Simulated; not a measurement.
# O8H8Na8, r2SCAN: a self-consistent calculation at fixed positions

Program: an electronic-structure code (development build), plane waves with its own PAW datasets. The cell is a slab in vacuum. It was generated, and needn't be a real material.

## Input

Lengths are in Å, energies in eV and positions fractional. Keys for the starting density, mixing and convergence are left out.

```yaml
crystal:
  lattice:
    - [5.883822, 0.0, 0.0]
    - [-0.029745, -3.443604, 0.0]
    - [0.0, 0.0, 28.79625532]
  atoms:
    - { symbol: O, position: [0.311264, 0.216115, 0.34979031] }
    - { symbol: O, position: [0.458733, 0.252031, 0.45983806] }
    - { symbol: O, position: [0.595988, 0.238598, 0.57376222] }
    - { symbol: O, position: [0.709054, 0.235863, 0.68618058] }
    - { symbol: O, position: [0.812753, 0.735971, 0.31330161] }
    - { symbol: O, position: [0.938058, 0.759712, 0.42059758] }
    - { symbol: O, position: [0.058886, 0.722767, 0.53613271] }
    - { symbol: O, position: [0.195446, 0.714098, 0.64718822] }
    - { symbol: H, position: [0.459477, 0.24889, 0.33663104] }
    - { symbol: H, position: [0.590459, 0.275228, 0.44747529] }
    - { symbol: H, position: [0.719909, 0.21746, 0.55900456] }
    - { symbol: H, position: [0.848828, 0.237556, 0.67561756] }
    - { symbol: H, position: [0.666913, 0.745146, 0.32107149] }
    - { symbol: H, position: [0.790071, 0.731533, 0.43372269] }
    - { symbol: H, position: [0.933602, 0.709602, 0.54829052] }
    - { symbol: H, position: [0.056642, 0.73887, 0.65798137] }
    - { symbol: Na, position: [0.922731, 0.259259, 0.36625333] }
    - { symbol: Na, position: [0.049429, 0.25195, 0.47844875] }
    - { symbol: Na, position: [0.172645, 0.23646, 0.59001848] }
    - { symbol: Na, position: [0.31336, 0.228149, 0.70482273] }
    - { symbol: Na, position: [0.20773, 0.762888, 0.29517727] }
    - { symbol: Na, position: [0.329472, 0.755324, 0.40705445] }
    - { symbol: Na, position: [0.46754, 0.743586, 0.51985218] }
    - { symbol: Na, position: [0.585898, 0.719988, 0.6286009] }
kpoints:
  mp_grid: { grid: [3, 5, 1], shift: [0.0, 0.5, 0.0] }
magnetization:
  spin_polarized: false
scf:
  occupations: { method: fermi_dirac }
  lower_state_search: "off"
hamiltonian:
  pseudopotentials: { kind: paw }
  xc: r2scan
efield:
  axis: 3
  dipole_correction: true
basis:
  ecutwfc: 500
```

## Result

- Free energy: -16593.9145 eV per cell, -691.4131 eV per atom (its zero depends on the PAW datasets)
- Energy extrapolated to zero smearing: -16593.9145 eV per cell
- Valence electrons: 128
- k-points at the start of the run: 8
- Spin: not polarised

Electrons near each atom are the smooth valence density's integral over a sphere (radii in Å: O 0.95, H 0.66, Na 1.40). The spheres may overlap, only waves up to 11 Å⁻¹ are summed, and the values aren't ionic charges.

| Atom | Electrons |
|---|---|
| O 1 | 5.85 |
| O 2 | 5.95 |
| O 3 | 5.97 |
| O 4 | 5.89 |
| O 5 | 5.89 |
| O 6 | 5.86 |
| O 7 | 6.01 |
| O 8 | 5.93 |
| H 9 | 1.10 |
| H 10 | 1.42 |
| H 11 | 1.45 |
| H 12 | 1.34 |
| H 13 | 1.31 |
| H 14 | 1.11 |
| H 15 | 1.57 |
| H 16 | 1.33 |
| Na 17 | 8.45 |
| Na 18 | 8.35 |
| Na 19 | 8.37 |
| Na 20 | 8.20 |
| Na 21 | 8.26 |
| Na 22 | 8.40 |
| Na 23 | 8.34 |
| Na 24 | 8.39 |

Long-wave Fourier components of the smooth valence density, as its integral over the cell times exp(-iG·r), in electrons:

| h k l | d, Å | Re | Im |
|---|---|---|---|
| 0 0 1 | 28.796 | -89.8 | -0.94 |
| 0 0 2 | 14.398 | 14.5 | 0.75 |
| 0 0 3 | 9.599 | 27.1 | 0.47 |
| 0 0 4 | 7.199 | -14.6 | -1.52 |
| 1 0 0 | 5.884 | 0.01 | -19.8 |
| 1 0 1 | 5.764 | -1.16 | -0.01 |
| 1 0 -1 | 5.764 | 1.08 | 26.3 |
| 0 0 5 | 5.759 | -11.3 | 1.47 |
| 1 0 2 | 5.446 | 1.22 | 11.6 |
| 1 0 -2 | 5.446 | -1.47 | -14.9 |
| 1 0 3 | 5.016 | -0.16 | -4.45 |
| 1 0 -3 | 5.016 | 1.47 | 1.36 |
| 0 0 6 | 4.799 | 11.0 | -0.53 |
| 1 0 4 | 4.556 | -0.56 | -7.41 |

This state isn't known to be the ground state.
